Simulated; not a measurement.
# Gd2Fe2O6, a composed functional: a self-consistent calculation at fixed positions

Program: an electronic-structure code (development build), plane waves with its own PAW datasets. The cell is a known structure type with other elements put in, then strained and with its atoms displaced. It was generated, and needn't be a real material.

## Input

Lengths are in Å, energies in eV and positions fractional. Keys for the starting density, mixing and convergence are left out.

```yaml
crystal:
  lattice:
    - [2.706417, 1.56786, 4.399158]
    - [-2.715765, 1.565493, 4.405769]
    - [-0.006723, -3.130539, 4.401461]
  atoms:
    - { symbol: Gd, position: [0.249118, 0.246098, 0.249739] }
    - { symbol: Gd, position: [0.754872, 0.743088, 0.758624] }
    - { symbol: Fe, position: [0.997639, 0.006586, 0.987976] }
    - { symbol: Fe, position: [0.499843, 0.500972, 0.490706] }
    - { symbol: O, position: [0.312999, 0.196047, 0.749634] }
    - { symbol: O, position: [0.745762, 0.307904, 0.193866] }
    - { symbol: O, position: [0.195061, 0.744413, 0.315358] }
    - { symbol: O, position: [0.689466, 0.813023, 0.25202] }
    - { symbol: O, position: [0.250626, 0.700559, 0.80281] }
    - { symbol: O, position: [0.807054, 0.244892, 0.700761] }
kpoints:
  mp_grid: { grid: [4, 4, 4], shift: [0.0, 0.5, 0.0] }
magnetization:
  spin_polarized: false
scf:
  occupations: { method: fermi_dirac }
  lower_state_search: "off"
hamiltonian:
  pseudopotentials: { kind: paw }
  xc:
    exchange: { pbe: { weight: 1.0, kappa: 1.075, mu: 0.1389 } }
    correlation: lyp
basis:
  ecutwfc: 420
```

## Result

- Free energy: -30727.3621 eV per cell, -3072.7362 eV per atom (its zero depends on the PAW datasets)
- Energy extrapolated to zero smearing: -30726.4998 eV per cell
- Valence electrons: 104
- k-points at the start of the run: 32
- Spin: not polarised

Electrons near each atom are the smooth valence density's integral over a sphere (radii in Å: Gd 1.40, Fe 1.40, O 0.95). The spheres may overlap, only waves up to 11 Å⁻¹ are summed, and the values aren't ionic charges.

| Atom | Electrons |
|---|---|
| Gd 1 | 15.74 |
| Gd 2 | 15.75 |
| Fe 3 | 16.74 |
| Fe 4 | 16.80 |
| O 5 | 5.67 |
| O 6 | 5.68 |
| O 7 | 5.67 |
| O 8 | 5.67 |
| O 9 | 5.66 |
| O 10 | 5.69 |

Long-wave Fourier components of the smooth valence density, as its integral over the cell times exp(-iG·r), in electrons:

| h k l | d, Å | Re | Im |
|---|---|---|---|
| 0 1 0 | 4.426 | 0.02 | -0.48 |
| 0 0 1 | 4.425 | 0.49 | 0.44 |
| 1 0 0 | 4.423 | -0.04 | 0.18 |
| 1 1 1 | 4.402 | -0.98 | -0.04 |
| 0 1 1 | 3.831 | 9.09 | 0.59 |
| 1 1 0 | 3.828 | 9.31 | -0.46 |
| 1 0 1 | 3.822 | 9.09 | 3.53 |
| 1 0 -1 | 2.713 | 31.1 | -0.71 |
| 1 -1 0 | 2.711 | 30.8 | -0.07 |
| 0 1 -1 | 2.711 | 31.2 | -1.51 |
| 1 2 1 | 2.704 | 33.0 | 2.04 |
| 1 1 2 | 2.701 | 32.9 | 2.07 |
| 2 1 1 | 2.699 | 33.1 | 1.61 |
| 1 -1 -1 | 2.313 | -0.18 | 0.23 |

This state isn't known to be the ground state.
